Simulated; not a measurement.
# GdAs, PBE: a self-consistent calculation at fixed positions

Program: an electronic-structure code (development build), plane waves with its own PAW datasets. The cell is a crystal's, with a point defect. It was generated, and needn't be a real material.

## Input

Lengths are in Å, energies in eV and positions fractional. Keys for the starting density, mixing and convergence are left out.

```yaml
crystal:
  lattice:
    - [0.032608, 2.965209, 2.979861]
    - [3.004063, 0.021918, 2.990551]
    - [2.994463, 2.966299, 0.031518]
  atoms:
    - { symbol: Gd, position: [0.00782, 0.939635, 0.961668] }
    - { symbol: As, position: [0.581028, 0.477726, 0.421735] }
kpoints:
  mp_grid: { grid: [5, 5, 5], shift: [0.5, 0.5, 0.5] }
magnetization:
  spin_polarized: false
scf:
  occupations: { method: fermi_dirac }
  lower_state_search: "off"
hamiltonian:
  pseudopotentials: { kind: paw }
  xc: pbe
basis:
  ecutwfc: 420
```

## Result

- Free energy: -14183.8610 eV per cell, -7091.9305 eV per atom (its zero depends on the PAW datasets)
- Energy extrapolated to zero smearing: -14183.4396 eV per cell
- Valence electrons: 33
- k-points at the start of the run: 63
- Spin: not polarised

Electrons near each atom are the smooth valence density's integral over a sphere (radii in Å: Gd 1.40, As 1.40). The spheres may overlap, only waves up to 11 Å⁻¹ are summed, and the values aren't ionic charges.

| Atom | Electrons |
|---|---|
| Gd 1 | 15.85 |
| As 2 | 14.21 |

Long-wave Fourier components of the smooth valence density, as the integral over the cell of the density times exp(-iG·r), in electrons:

| h k l | d, Å | Re | Im |
|---|---|---|---|
| 1 1 1 | 3.461 | -1.11 | 5.02 |
| 0 1 0 | 3.427 | -0.07 | 2.80 |
| 0 0 1 | 3.413 | 1.62 | -2.42 |
| 1 0 0 | 3.411 | 2.03 | 4.80 |
| 0 1 1 | 2.983 | 16.6 | 12.0 |
| 1 1 0 | 2.969 | 19.2 | -0.28 |
| 1 0 1 | 2.955 | 20.2 | 1.79 |
| 1 2 1 | 2.119 | 11.4 | 7.80 |
| 1 1 2 | 2.107 | 11.0 | 9.50 |
| 2 1 1 | 2.102 | 13.1 | 0.73 |
| 1 -1 0 | 2.091 | 12.4 | -7.43 |
| 1 0 -1 | 2.090 | 10.8 | -8.27 |
| 0 1 -1 | 2.087 | 13.9 | -1.58 |
| 1 2 2 | 1.808 | -2.59 | 0.86 |

This state isn't known to be the ground state. Spin polarisation was switched off, and a magnetic state may lie much lower.
